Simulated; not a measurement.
# Mg4Ge2O8, PBE: a self-consistent calculation at fixed positions

Program: an electronic-structure code (development build), plane waves with its own PAW datasets. The cell is strained, with displaced atoms. It was generated, and needn't be a real material.

## Input

Lengths are in Å, energies in eV and positions fractional. Keys for the starting density, mixing and convergence are left out.

```yaml
crystal:
  lattice:
    - [-0.01088, 4.116362, 4.138138]
    - [4.113351, -0.002621, 4.129879]
    - [4.102106, 4.096857, 0.008624]
  atoms:
    - { symbol: Mg, position: [0.990882, 0.005929, 0.021897] }
    - { symbol: Mg, position: [0.50109, 0.01929, 0.995398] }
    - { symbol: Mg, position: [0.982374, 0.9929, 0.558072] }
    - { symbol: Mg, position: [0.004206, 0.510832, 0.018297] }
    - { symbol: Ge, position: [0.710094, 0.563535, 0.6049] }
    - { symbol: Ge, position: [0.353781, 0.373559, 0.406266] }
    - { symbol: O, position: [0.753319, 0.720676, 0.253416] }
    - { symbol: O, position: [0.25911, 0.722121, 0.238959] }
    - { symbol: O, position: [0.740181, 0.752009, 0.782817] }
    - { symbol: O, position: [0.750808, 0.23706, 0.254789] }
    - { symbol: O, position: [0.757167, 0.233438, 0.725153] }
    - { symbol: O, position: [0.263081, 0.246942, 0.758128] }
    - { symbol: O, position: [0.167365, 0.758166, 0.793656] }
    - { symbol: O, position: [0.227608, 0.259136, 0.262084] }
kpoints:
  mp_grid: { grid: [4, 4, 4], shift: [0.0, 0.5, 0.0] }
magnetization:
  spin_polarized: false
scf:
  occupations: { method: fermi_dirac }
  lower_state_search: "off"
hamiltonian:
  pseudopotentials: { kind: paw }
  xc: pbe
basis:
  ecutwfc: 420
```

## Result

- Free energy: -20831.1429 eV per cell, -1487.9388 eV per atom (its zero depends on the PAW datasets)
- Energy extrapolated to zero smearing: -20831.1429 eV per cell
- Valence electrons: 116
- k-points at the start of the run: 32
- Spin: not polarised

Electrons near each atom are the smooth valence density's integral over a sphere (radii in Å: Mg 1.40, Ge 1.40, O 0.95). The spheres may overlap, only waves up to 11 Å⁻¹ are summed, and the values aren't ionic charges.

| Atom | Electrons |
|---|---|
| Mg 1 | 10.00 |
| Mg 2 | 9.97 |
| Mg 3 | 11.08 |
| Mg 4 | 11.00 |
| Ge 5 | 14.54 |
| Ge 6 | 15.03 |
| O 7 | 5.88 |
| O 8 | 5.85 |
| O 9 | 5.73 |
| O 10 | 5.76 |
| O 11 | 6.05 |
| O 12 | 5.90 |
| O 13 | 5.85 |
| O 14 | 5.81 |

Long-wave Fourier components of the smooth valence density, as the integral over the cell of the density times exp(-iG·r), in electrons:

| h k l | d, Å | Re | Im |
|---|---|---|---|
| 1 0 0 | 4.769 | 9.68 | 3.84 |
| 0 1 0 | 4.756 | -2.79 | -4.03 |
| 1 1 1 | 4.752 | -3.65 | 2.64 |
| 0 0 1 | 4.739 | 0.23 | 1.41 |
| 1 1 0 | 4.130 | -3.50 | 5.79 |
| 0 1 1 | 4.113 | 7.46 | 9.76 |
| 1 0 1 | 4.108 | -3.40 | 0.92 |
| 2 1 1 | 2.918 | -17.9 | 7.82 |
| 1 -1 0 | 2.914 | 15.4 | -6.78 |
| 1 2 1 | 2.914 | -18.3 | -3.39 |
| 1 0 -1 | 2.914 | 17.6 | -6.28 |
| 0 1 -1 | 2.906 | 18.3 | 1.71 |
| 1 1 2 | 2.899 | -19.1 | -6.13 |
| 2 1 0 | 2.492 | 32.8 | 0.69 |

This state isn't known to be the ground state.
